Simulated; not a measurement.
# Co2Sb2, a composed functional: a self-consistent calculation at fixed positions

Program: an electronic-structure code (development build), plane waves with its own PAW datasets. The cell is strained, with displaced atoms. It was generated, and needn't be a real material.

## Input

Lengths are in Å, energies in eV and positions fractional. Keys for the starting density, mixing and convergence are left out.

```yaml
crystal:
  lattice:
    - [1.944722, 3.360666, -0.015899]
    - [-1.927776, 3.350883, -0.030641]
    - [0.019783, -0.036059, 5.175709]
  atoms:
    - { symbol: Co, position: [0.005646, 0.985197, 0.008546] }
    - { symbol: Co, position: [0.015705, 0.017634, 0.506529] }
    - { symbol: Sb, position: [0.336401, 0.306118, 0.248007] }
    - { symbol: Sb, position: [0.648935, 0.671191, 0.748555] }
kpoints:
  mp_grid: { grid: [5, 5, 4], shift: [0.5, 0.5, 0.5] }
magnetization:
  spin_polarized: false
scf:
  occupations: { method: fermi_dirac, width: 0.0389 }
  lower_state_search: "off"
hamiltonian:
  pseudopotentials: { kind: paw }
  xc: { exchange: { b88: 0.48, pbe: 0.52 }, correlation: lyp }
basis:
  ecutwfc: 420
```

## Result

- Free energy: -23241.2529 eV per cell, -5810.3132 eV per atom (its zero depends on the PAW datasets)
- Energy extrapolated to zero smearing: -23241.2442 eV per cell
- Valence electrons: 64
- k-points at the start of the run: 50
- Spin: not polarised

Electrons near each atom are the smooth valence density's integral over a sphere (radii in Å: Co 1.39, Sb 1.40). The spheres may overlap, only waves up to 11 Å⁻¹ are summed, and the values aren't ionic charges.

| Atom | Electrons |
|---|---|
| Co 1 | 17.06 |
| Co 2 | 17.07 |
| Sb 3 | 13.36 |
| Sb 4 | 13.36 |

Long-wave Fourier components of the smooth valence density, as the integral over the cell of the density times exp(-iG·r), in electrons:

| h k l | d, Å | Re | Im |
|---|---|---|---|
| 0 0 1 | 5.175 | 0.03 | -0.19 |
| 1 0 0 | 3.361 | 15.9 | -2.31 |
| 1 1 0 | 3.356 | 16.2 | -3.24 |
| 0 1 0 | 3.347 | 18.6 | -0.81 |
| 1 1 -1 | 2.834 | -14.2 | 1.94 |
| 0 1 -1 | 2.828 | 15.2 | 3.61 |
| 1 0 -1 | 2.819 | 14.0 | 1.43 |
| 1 0 1 | 2.819 | -13.9 | -0.17 |
| 1 1 1 | 2.798 | 14.4 | 4.92 |
| 0 1 1 | 2.793 | -15.0 | 1.10 |
| 0 0 2 | 2.588 | 7.63 | -2.56 |
| 1 1 -2 | 2.063 | 25.9 | 0.98 |
| 0 1 -2 | 2.061 | 24.5 | 1.91 |
| 1 0 -2 | 2.051 | 26.3 | 0.69 |

This state isn't known to be the ground state. Spin polarisation was switched off, and a magnetic state may lie much lower.
